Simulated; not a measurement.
# PtCdN6C6, a composed functional: a self-consistent calculation at fixed positions

Program: an electronic-structure code (development build), plane waves with its own PAW datasets. The cell matches entry 4100926 of the Crystallography Open Database, at 0.992 times its volume per atom.

## Input

Lengths are in Å, energies in eV and positions fractional. Keys for the starting density, mixing and convergence are left out.

```yaml
crystal:
  lattice:
    - [0.0, 5.45064137, 5.45064137]
    - [5.45064137, 0.0, 5.45064137]
    - [5.45064137, 5.45064137, 0.0]
  atoms:
    - { symbol: Pt, position: [0.0, 0.0, 0.0] }
    - { symbol: Cd, position: [0.5, 0.5, 0.5] }
    - { symbol: "N", position: [0.2854, 0.2854, 0.7146] }
    - { symbol: "N", position: [0.7146, 0.7146, 0.2854] }
    - { symbol: "N", position: [0.7146, 0.2854, 0.2854] }
    - { symbol: "N", position: [0.2854, 0.7146, 0.7146] }
    - { symbol: "N", position: [0.2854, 0.7146, 0.2854] }
    - { symbol: "N", position: [0.7146, 0.2854, 0.7146] }
    - { symbol: C, position: [0.1855, 0.1855, 0.8145] }
    - { symbol: C, position: [0.8145, 0.8145, 0.1855] }
    - { symbol: C, position: [0.8145, 0.1855, 0.1855] }
    - { symbol: C, position: [0.1855, 0.8145, 0.8145] }
    - { symbol: C, position: [0.1855, 0.8145, 0.1855] }
    - { symbol: C, position: [0.8145, 0.1855, 0.8145] }
kpoints:
  mp_grid: { grid: [3, 3, 3], shift: [0.0, 0.0, 0.0] }
magnetization:
  spin_polarized: false
scf:
  occupations: { method: fermi_dirac }
  lower_state_search: "off"
hamiltonian:
  pseudopotentials: { kind: paw }
  xc: { exchange: r2scan, correlation: pbe }
basis:
  ecutwfc: 500
```

## Result

- Free energy: -24616.1338 eV per cell, -1758.2953 eV per atom (its zero depends on the PAW datasets)
- Energy extrapolated to zero smearing: -24616.1338 eV per cell
- Valence electrons: 92
- k-points at the start of the run: 4
- Spin: not polarised

Electrons near each atom are the smooth valence density's integral over a sphere (radii in Å: Pt 1.40, Cd 1.40, N 1.02, C 1.06). The spheres may overlap, only waves up to 11 Å⁻¹ are summed, and the values aren't ionic charges.

| Atom | Electrons |
|---|---|
| Pt 1 | 17.76 |
| Cd 2 | 18.59 |
| N 3 | 5.53 |
| N 4 | 5.53 |
| N 5 | 5.53 |
| N 6 | 5.53 |
| N 7 | 5.53 |
| N 8 | 5.53 |
| C 9 | 4.98 |
| C 10 | 4.98 |
| C 11 | 4.98 |
| C 12 | 4.98 |
| C 13 | 4.98 |
| C 14 | 4.98 |

Long-wave Fourier components of the smooth valence density, as its integral over the cell times exp(-iG·r), in electrons:

| h k l | d, Å | Re | Im |
|---|---|---|---|
| 0 0 1 | 6.294 | -0.15 | 0.00 |
| 0 1 0 | 6.294 | -0.15 | 0.00 |
| 1 0 0 | 6.294 | -0.15 | 0.00 |
| 1 1 1 | 6.294 | -0.15 | 0.00 |
| 0 1 1 | 5.451 | 50.9 | 0.00 |
| 1 0 1 | 5.451 | 50.9 | 0.00 |
| 1 1 0 | 5.451 | 50.9 | 0.00 |
| 0 1 -1 | 3.854 | 19.8 | 0.00 |
| 1 0 -1 | 3.854 | 19.8 | 0.00 |
| 1 1 2 | 3.854 | 19.8 | 0.00 |
| 1 2 1 | 3.854 | 19.8 | 0.00 |
| 1 -1 0 | 3.854 | 19.8 | 0.00 |
| 2 1 1 | 3.854 | 19.8 | 0.00 |
| 0 1 2 | 3.287 | -2.04 | 0.00 |

This state isn't known to be the ground state.
